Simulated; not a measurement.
# Pd4Ga4Er4, PBE: a self-consistent calculation at fixed positions

Program: an electronic-structure code (development build), plane waves with its own PAW datasets. The cell is a known structure type with other elements put in, then strained and with its atoms displaced. It was generated, and needn't be a real material.

## Input

Lengths are in Å, energies in eV and positions fractional. Keys for the starting density, mixing and convergence are left out.

```yaml
crystal:
  lattice:
    - [7.126245, -0.151794, -0.00594]
    - [-0.094694, 4.488413, 0.01314]
    - [-0.005946, 0.021084, 7.224691]
  atoms:
    - { symbol: Pd, position: [0.772385, 0.216741, 0.630284] }
    - { symbol: Pd, position: [0.681711, 0.801865, 0.14735] }
    - { symbol: Pd, position: [0.309436, 0.19662, 0.853504] }
    - { symbol: Pd, position: [0.214885, 0.779876, 0.398091] }
    - { symbol: Ga, position: [0.17413, 0.253058, 0.524319] }
    - { symbol: Ga, position: [0.33939, 0.78386, 0.067579] }
    - { symbol: Ga, position: [0.679549, 0.306614, 0.921065] }
    - { symbol: Ga, position: [0.793664, 0.740251, 0.413589] }
    - { symbol: Er, position: [0.959629, 0.28201, 0.197839] }
    - { symbol: Er, position: [0.503481, 0.670032, 0.693851] }
    - { symbol: Er, position: [0.489282, 0.197756, 0.332325] }
    - { symbol: Er, position: [0.015789, 0.766101, 0.770857] }
kpoints:
  mp_grid: { grid: [3, 4, 3], shift: [0.0, 0.0, 0.0] }
magnetization:
  spin_polarized: false
scf:
  occupations: { method: fermi_dirac }
  lower_state_search: "off"
hamiltonian:
  pseudopotentials: { kind: paw }
  xc: pbe
basis:
  ecutwfc: 420
```

## Result

- Free energy: -91373.9448 eV per cell, -7614.4954 eV per atom (its zero depends on the PAW datasets)
- Energy extrapolated to zero smearing: -91372.8432 eV per cell
- Valence electrons: 212
- k-points at the start of the run: 19
- Spin: not polarised

Electrons near each atom are the smooth valence density's integral over a sphere (radii in Å: Pd 1.40, Ga 1.40, Er 1.40). The spheres may overlap, only waves up to 11 Å⁻¹ are summed, and the values aren't ionic charges.

| Atom | Electrons |
|---|---|
| Pd 1 | 17.52 |
| Pd 2 | 17.69 |
| Pd 3 | 17.44 |
| Pd 4 | 17.56 |
| Ga 5 | 12.42 |
| Ga 6 | 12.20 |
| Ga 7 | 12.36 |
| Ga 8 | 12.61 |
| Er 9 | 20.04 |
| Er 10 | 20.19 |
| Er 11 | 20.22 |
| Er 12 | 20.06 |

Long-wave Fourier components of the smooth valence density, as its integral over the cell times exp(-iG·r), in electrons:

| h k l | d, Å | Re | Im |
|---|---|---|---|
| 0 0 1 | 7.225 | -13.1 | 0.83 |
| 1 0 0 | 7.122 | -10.5 | 3.59 |
| 1 0 -1 | 5.075 | -10.7 | 4.42 |
| 1 0 1 | 5.068 | 0.56 | 3.55 |
| 0 1 0 | 4.485 | 8.43 | -0.51 |
| 1 -1 0 | 3.870 | -6.42 | -6.05 |
| 0 1 1 | 3.821 | -5.11 | -9.06 |
| 0 1 -1 | 3.801 | 5.48 | 9.07 |
| 1 1 0 | 3.725 | 3.78 | -7.78 |
| 0 0 2 | 3.612 | -27.4 | 3.99 |
| 2 0 0 | 3.561 | -5.88 | 1.48 |
| 1 -1 -1 | 3.420 | -17.2 | -11.4 |
| 1 -1 1 | 3.403 | 8.28 | 14.8 |
| 1 1 1 | 3.316 | -8.96 | 11.5 |

This state isn't known to be the ground state.
